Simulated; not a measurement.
# Ag4Ge4Ca2Si, LDA: a self-consistent calculation at fixed positions

Program: an electronic-structure code (development build), plane waves with its own PAW datasets. The cell is a crystal's, with a point defect. It was generated, and needn't be a real material.

## Input

Lengths are in Å, energies in eV and positions fractional. Keys for the starting density, mixing and convergence are left out.

```yaml
crystal:
  lattice:
    - [-0.003589, 9.027505, 0.044379]
    - [4.622394, -0.001794, 0.077221]
    - [2.212838, 2.227973, -5.581021]
  atoms:
    - { symbol: Ag, position: [0.367151, 0.266056, 0.50827] }
    - { symbol: Ag, position: [0.885753, 0.26802, 0.525423] }
    - { symbol: Ag, position: [0.136755, 0.748656, 0.498488] }
    - { symbol: Ag, position: [0.620134, 0.735994, 0.497057] }
    - { symbol: Ge, position: [0.191111, 0.372522, 0.213355] }
    - { symbol: Ge, position: [0.675897, 0.380058, 0.215137] }
    - { symbol: Ge, position: [0.304466, 0.638347, 0.761894] }
    - { symbol: Ge, position: [0.806011, 0.650218, 0.764081] }
    - { symbol: Ca, position: [0.99705, 0.018657, 0.992325] }
    - { symbol: Ca, position: [0.492709, 0.959958, 0.02841] }
    - { symbol: Si, position: [0.853218, 0.729861, 0.452438] }
kpoints:
  mp_grid: { grid: [2, 4, 3], shift: [0.0, 0.0, 0.5] }
magnetization:
  spin_polarized: false
scf:
  occupations: { method: fermi_dirac, width: 0.1384 }
  lower_state_search: "off"
hamiltonian:
  pseudopotentials: { kind: paw }
  xc: lda
basis:
  ecutwfc: 420
```

## Result

- Free energy: -50845.2156 eV per cell, -4622.2923 eV per atom (its zero depends on the PAW datasets)
- Energy extrapolated to zero smearing: -50845.0984 eV per cell
- Valence electrons: 156
- k-points at the start of the run: 14
- Spin: not polarised

Electrons near each atom are the smooth valence density's integral over a sphere (radii in Å: Ag 1.40, Ge 1.40, Ca 1.40, Si 1.40). The spheres may overlap, only waves up to 11 Å⁻¹ are summed, and the values aren't ionic charges.

| Atom | Electrons |
|---|---|
| Ag 1 | 18.09 |
| Ag 2 | 18.44 |
| Ag 3 | 18.11 |
| Ag 4 | 18.40 |
| Ge 5 | 12.84 |
| Ge 6 | 12.83 |
| Ge 7 | 12.93 |
| Ge 8 | 13.64 |
| Ca 9 | 8.45 |
| Ca 10 | 8.33 |
| Si 11 | 5.52 |

Long-wave Fourier components of the smooth valence density, as its integral over the cell times exp(-iG·r), in electrons:

| h k l | d, Å | Re | Im |
|---|---|---|---|
| 1 0 0 | 8.408 | 1.17 | -0.91 |
| 1 0 1 | 5.743 | -2.35 | 4.32 |
| 0 0 1 | 5.628 | -45.8 | 1.65 |
| 0 1 0 | 4.326 | -21.5 | 5.30 |
| 0 1 1 | 4.224 | -14.8 | -2.89 |
| 2 0 0 | 4.204 | -20.0 | 0.79 |
| 2 0 1 | 4.175 | -23.2 | -6.52 |
| 1 -1 0 | 4.066 | 4.55 | 2.15 |
| 1 0 -1 | 4.045 | -0.34 | -2.94 |
| 1 1 1 | 4.020 | 2.36 | 1.79 |
| 1 1 0 | 3.660 | -0.90 | -3.20 |
| 1 -1 -1 | 3.569 | 0.75 | 2.87 |
| 2 -1 0 | 3.230 | 0.04 | 5.69 |
| 2 1 1 | 3.227 | 0.53 | 10.3 |

This state isn't known to be the ground state.
